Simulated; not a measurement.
# Hf2Si2Se2, PBE: a self-consistent calculation at fixed positions

Program: an electronic-structure code (development build), plane waves with its own PAW datasets. The cell is strained, with displaced atoms. It was generated, and needn't be a real material.

## Input

Lengths are in Å, energies in eV and positions fractional. Keys for the starting density, mixing and convergence are left out.

```yaml
crystal:
  lattice:
    - [3.574561, 0.048559, 0.063066]
    - [0.048559, 3.616253, 0.050318]
    - [0.144547, 0.115331, 8.274787]
  atoms:
    - { symbol: Hf, position: [0.938996, 0.402475, 0.248283] }
    - { symbol: Hf, position: [0.540921, 0.982521, 0.758886] }
    - { symbol: Si, position: [0.02418, 0.964797, 0.041979] }
    - { symbol: Si, position: [0.500057, 0.562403, 0.977298] }
    - { symbol: Se, position: [0.957143, 0.464709, 0.600077] }
    - { symbol: Se, position: [0.480866, 0.990881, 0.368768] }
kpoints:
  mp_grid: { grid: [5, 5, 2], shift: [0.5, 0.5, 0.5] }
magnetization:
  spin_polarized: false
scf:
  occupations: { method: fermi_dirac }
  lower_state_search: "off"
hamiltonian:
  pseudopotentials: { kind: paw }
  xc: pbe
basis:
  ecutwfc: 420
```

## Result

- Free energy: -43655.4421 eV per cell, -7275.9070 eV per atom (its zero depends on the PAW datasets)
- Energy extrapolated to zero smearing: -43655.4172 eV per cell
- Valence electrons: 92
- k-points at the start of the run: 25
- Spin: not polarised

Electrons near each atom are the smooth valence density's integral over a sphere (radii in Å: Hf 1.40, Si 1.40, Se 1.40). The spheres may overlap, only waves up to 11 Å⁻¹ are summed, and the values aren't ionic charges.

| Atom | Electrons |
|---|---|
| Hf 1 | 24.35 |
| Hf 2 | 24.11 |
| Si 3 | 3.84 |
| Si 4 | 3.84 |
| Se 5 | 15.18 |
| Se 6 | 15.33 |

Long-wave Fourier components of the smooth valence density, as its integral over the cell times exp(-iG·r), in electrons:

| h k l | d, Å | Re | Im |
|---|---|---|---|
| 0 0 1 | 8.269 | -14.1 | -2.65 |
| 0 0 2 | 4.134 | -34.3 | 1.96 |
| 0 1 0 | 3.614 | 3.73 | -9.99 |
| 1 0 0 | 3.572 | -1.08 | 13.7 |
| 0 1 1 | 3.345 | -8.59 | 20.3 |
| 1 0 1 | 3.321 | -2.75 | -22.0 |
| 0 1 -1 | 3.279 | 12.8 | -15.1 |
| 1 0 -1 | 3.239 | -1.39 | 18.9 |
| 0 1 2 | 2.758 | -9.93 | 28.8 |
| 0 0 3 | 2.756 | 9.15 | 3.44 |
| 1 0 2 | 2.750 | 7.76 | -32.0 |
| 0 1 -2 | 2.685 | -3.37 | -13.7 |
| 1 0 -2 | 2.658 | 0.79 | 12.6 |
| 1 1 0 | 2.575 | -40.8 | -17.4 |

This state isn't known to be the ground state.
